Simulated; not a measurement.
# F5CuSn, r2SCAN with spin-orbit coupling: a self-consistent calculation at fixed positions

Program: an electronic-structure code (development build), plane waves with its own PAW datasets. The cell is a crystal's, with a point defect. It was generated, and needn't be a real material.

## Input

Lengths are in Å, energies in eV and positions fractional. Keys for the starting density, mixing and convergence are left out.

```yaml
crystal:
  lattice:
    - [2.512057, 4.41454, -0.034821]
    - [-2.499449, 4.407261, 0.012912]
    - [-2.546515, 1.455299, 4.675591]
  atoms:
    - { symbol: F, position: [0.417084, 0.55065, 0.249721] }
    - { symbol: F, position: [0.031499, 0.142739, 0.253181] }
    - { symbol: F, position: [0.824602, 0.742119, 0.271674] }
    - { symbol: F, position: [0.595578, 0.441553, 0.745384] }
    - { symbol: F, position: [0.972212, 0.827089, 0.751566] }
    - { symbol: Cu, position: [0.50594, 0.005109, 0.516733] }
    - { symbol: Sn, position: [0.979667, 0.983553, 0.016441] }
kpoints:
  mp_grid: { grid: [4, 5, 4], shift: [0.5, 0.5, 0.5] }
magnetization:
  noncollinear: true
  spin_orbit: true
scf:
  occupations: { method: fermi_dirac, width: 0.0133 }
hamiltonian:
  pseudopotentials: { kind: paw_fr }
  xc: r2scan
basis:
  ecutwfc: 500
```

## Result

- Free energy: -16705.7497 eV per cell, -2386.5357 eV per atom (its zero depends on the PAW datasets)
- Energy extrapolated to zero smearing: -16705.7497 eV per cell
- Valence electrons: 68
- k-points at the start of the run: 40
- Spin: spinor wavefunctions, with every site's spin moment under 0.01 μB

Electrons near each atom are the smooth valence density's integral over a sphere (radii in Å: F 0.96, Cu 1.40, Sn 1.40). The spheres may overlap, only waves up to 11 Å⁻¹ are summed, and the values aren't ionic charges.

| Atom | Electrons |
|---|---|
| F 1 | 6.74 |
| F 2 | 6.76 |
| F 3 | 6.78 |
| F 4 | 6.76 |
| F 5 | 6.74 |
| Cu 6 | 17.93 |
| Sn 7 | 13.11 |

Long-wave Fourier components of the smooth valence density, as its integral over the cell times exp(-iG·r), in electrons:

| h k l | d, Å | Re | Im |
|---|---|---|---|
| 0 0 1 | 4.655 | -7.36 | -5.78 |
| 1 1 0 | 4.212 | 4.73 | 6.21 |
| 0 1 1 | 4.171 | -6.16 | 1.04 |
| 1 0 0 | 4.142 | -1.94 | 7.74 |
| 1 0 -1 | 3.731 | 27.8 | 4.88 |
| 1 1 1 | 3.721 | 19.1 | 2.82 |
| 0 1 0 | 3.670 | 19.7 | 6.85 |
| 1 1 -1 | 2.744 | 26.9 | -1.08 |
| 0 1 2 | 2.742 | 23.8 | -9.12 |
| 1 0 1 | 2.701 | 18.0 | -4.57 |
| 2 1 0 | 2.539 | 11.2 | -1.57 |
| 1 2 1 | 2.533 | 9.00 | -0.03 |
| 1 -1 -1 | 2.505 | 7.15 | 8.10 |
| 1 0 -2 | 2.372 | -8.94 | -5.47 |

This state isn't known to be the ground state.
